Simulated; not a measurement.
# C2O10Sc2Na2, a composed functional: a self-consistent calculation at fixed positions

Program: an electronic-structure code (development build), plane waves with its own PAW datasets. The cell is a known structure type with other elements put in, at an estimated volume. It was generated, and needn't be a real material.

## Input

Lengths are in Å, energies in eV and positions fractional. Keys for the starting density, mixing and convergence are left out.

```yaml
crystal:
  lattice:
    - [4.864666, 0.0, 0.0]
    - [0.0, 10.699059, 0.0]
    - [0.0, 0.0, 4.375795]
  atoms:
    - { symbol: C, position: [0.0, 0.5, 0.452] }
    - { symbol: C, position: [0.5, 0.0, 0.548] }
    - { symbol: O, position: [0.257, 0.0, 0.708] }
    - { symbol: O, position: [0.757, 0.5, 0.292] }
    - { symbol: O, position: [0.743, 0.0, 0.708] }
    - { symbol: O, position: [0.243, 0.5, 0.292] }
    - { symbol: O, position: [0.0, 0.802, 0.25] }
    - { symbol: O, position: [0.5, 0.302, 0.75] }
    - { symbol: O, position: [0.0, 0.198, 0.25] }
    - { symbol: O, position: [0.5, 0.698, 0.75] }
    - { symbol: O, position: [0.5, 0.0, 0.24] }
    - { symbol: O, position: [0.0, 0.5, 0.76] }
    - { symbol: Sc, position: [0.0, 0.0, 0.25] }
    - { symbol: Sc, position: [0.5, 0.5, 0.75] }
    - { symbol: Na, position: [0.0, 0.25, 0.75] }
    - { symbol: Na, position: [0.5, 0.75, 0.25] }
kpoints:
  mp_grid: { grid: [4, 2, 4], shift: [0.5, 0.0, 0.5] }
magnetization:
  spin_polarized: false
scf:
  occupations: { method: fermi_dirac }
  lower_state_search: "off"
hamiltonian:
  pseudopotentials: { kind: paw }
  xc: { exchange: { rpbe: 0.15, slater: 0.85 }, correlation: pbe }
basis:
  ecutwfc: 420
```

## Result

- Free energy: -13057.0162 eV per cell, -816.0635 eV per atom (its zero depends on the PAW datasets)
- Energy extrapolated to zero smearing: -13056.6834 eV per cell
- Valence electrons: 108
- k-points at the start of the run: 8
- Spin: not polarised

Electrons near each atom are the smooth valence density's integral over a sphere (radii in Å: C 1.06, O 0.95, Sc 1.40, Na 1.40). The spheres may overlap, only waves up to 11 Å⁻¹ are summed, and the values aren't ionic charges.

| Atom | Electrons |
|---|---|
| C 1 | 5.14 |
| C 2 | 5.14 |
| O 3 | 5.72 |
| O 4 | 5.72 |
| O 5 | 5.72 |
| O 6 | 5.72 |
| O 7 | 5.31 |
| O 8 | 5.31 |
| O 9 | 5.35 |
| O 10 | 5.35 |
| O 11 | 5.77 |
| O 12 | 5.77 |
| Sc 13 | 9.51 |
| Sc 14 | 9.51 |
| Na 15 | 8.38 |
| Na 16 | 8.38 |

Long-wave Fourier components of the smooth valence density, as its integral over the cell times exp(-iG·r), in electrons:

| h k l | d, Å | Re | Im |
|---|---|---|---|
| 0 2 0 | 5.349 | 23.0 | -0.03 |
| 1 1 0 | 4.428 | 5.79 | -15.1 |
| 1 -1 0 | 4.428 | 5.79 | 15.1 |
| 0 0 1 | 4.376 | -10.1 | 0.00 |
| 0 1 1 | 4.050 | 14.6 | -10.8 |
| 0 1 -1 | 4.050 | -14.6 | 10.8 |
| 0 2 1 | 3.387 | -8.76 | -0.01 |
| 0 2 -1 | 3.387 | -8.76 | -0.01 |
| 1 0 1 | 3.253 | 0.00 | -10.8 |
| 1 0 -1 | 3.253 | 0.00 | 10.8 |
| 1 1 1 | 3.113 | 3.35 | 0.01 |
| 1 1 -1 | 3.113 | 3.35 | 0.01 |
| 1 -1 1 | 3.113 | 3.35 | -0.01 |
| 1 -1 -1 | 3.113 | 3.35 | -0.01 |

This state isn't known to be the ground state.
